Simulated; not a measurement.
# ErIr3B2, PBE: a self-consistent calculation at fixed positions

Program: an electronic-structure code (development build), plane waves with its own PAW datasets. The cell is a known structure type with other elements put in, then strained and with its atoms displaced. It was generated, and needn't be a real material.

## Input

Lengths are in Å, energies in eV and positions fractional. Keys for the starting density, mixing and convergence are left out.

```yaml
crystal:
  lattice:
    - [2.716708, 4.60569, -0.08274]
    - [-2.592311, 4.53387, -0.049096]
    - [-0.021053, -0.047629, 3.371573]
  atoms:
    - { symbol: Er, position: [0.022667, 0.98883, 0.042535] }
    - { symbol: Ir, position: [0.497772, 0.520433, 0.524772] }
    - { symbol: Ir, position: [0.482781, 0.014103, 0.575026] }
    - { symbol: Ir, position: [0.981892, 0.561748, 0.543904] }
    - { symbol: B, position: [0.314248, 0.353087, 0.018269] }
    - { symbol: B, position: [0.633449, 0.716582, 0.00518] }
kpoints:
  mp_grid: { grid: [4, 4, 5], shift: [0.5, 0.5, 0.0] }
magnetization:
  spin_polarized: false
scf:
  occupations: { method: fermi_dirac }
  lower_state_search: "off"
hamiltonian:
  pseudopotentials: { kind: paw }
  xc: pbe
basis:
  ecutwfc: 420
```

## Result

- Free energy: -48206.4128 eV per cell, -8034.4021 eV per atom (its zero depends on the PAW datasets)
- Energy extrapolated to zero smearing: -48206.1049 eV per cell
- Valence electrons: 79
- k-points at the start of the run: 40
- Spin: not polarised

Electrons near each atom are the smooth valence density's integral over a sphere (radii in Å: Er 1.40, Ir 1.40, B 1.15). The spheres may overlap, only waves up to 11 Å⁻¹ are summed, and the values aren't ionic charges.

| Atom | Electrons |
|---|---|
| Er 1 | 20.10 |
| Ir 2 | 16.31 |
| Ir 3 | 16.52 |
| Ir 4 | 16.29 |
| B 5 | 2.95 |
| B 6 | 3.17 |

Long-wave Fourier components of the smooth valence density, as its integral over the cell times exp(-iG·r), in electrons:

| h k l | d, Å | Re | Im |
|---|---|---|---|
| 1 0 0 | 4.643 | 2.17 | -3.07 |
| 1 1 0 | 4.567 | 2.71 | 0.66 |
| 0 1 0 | 4.536 | 3.93 | 7.22 |
| 0 0 1 | 3.370 | -13.1 | 5.45 |
| 1 0 -1 | 2.760 | 20.6 | 4.54 |
| 1 1 -1 | 2.749 | 20.0 | 6.62 |
| 0 1 -1 | 2.710 | 21.4 | 0.47 |
| 0 1 1 | 2.700 | 20.2 | -5.57 |
| 1 0 1 | 2.696 | 19.4 | -8.50 |
| 1 1 1 | 2.676 | 18.4 | -10.5 |
| 2 1 0 | 2.672 | 6.38 | 0.82 |
| 1 -1 0 | 2.654 | 7.24 | -6.68 |
| 1 2 0 | 2.611 | 4.90 | -3.13 |
| 2 0 0 | 2.322 | 32.2 | -0.18 |

This state isn't known to be the ground state.
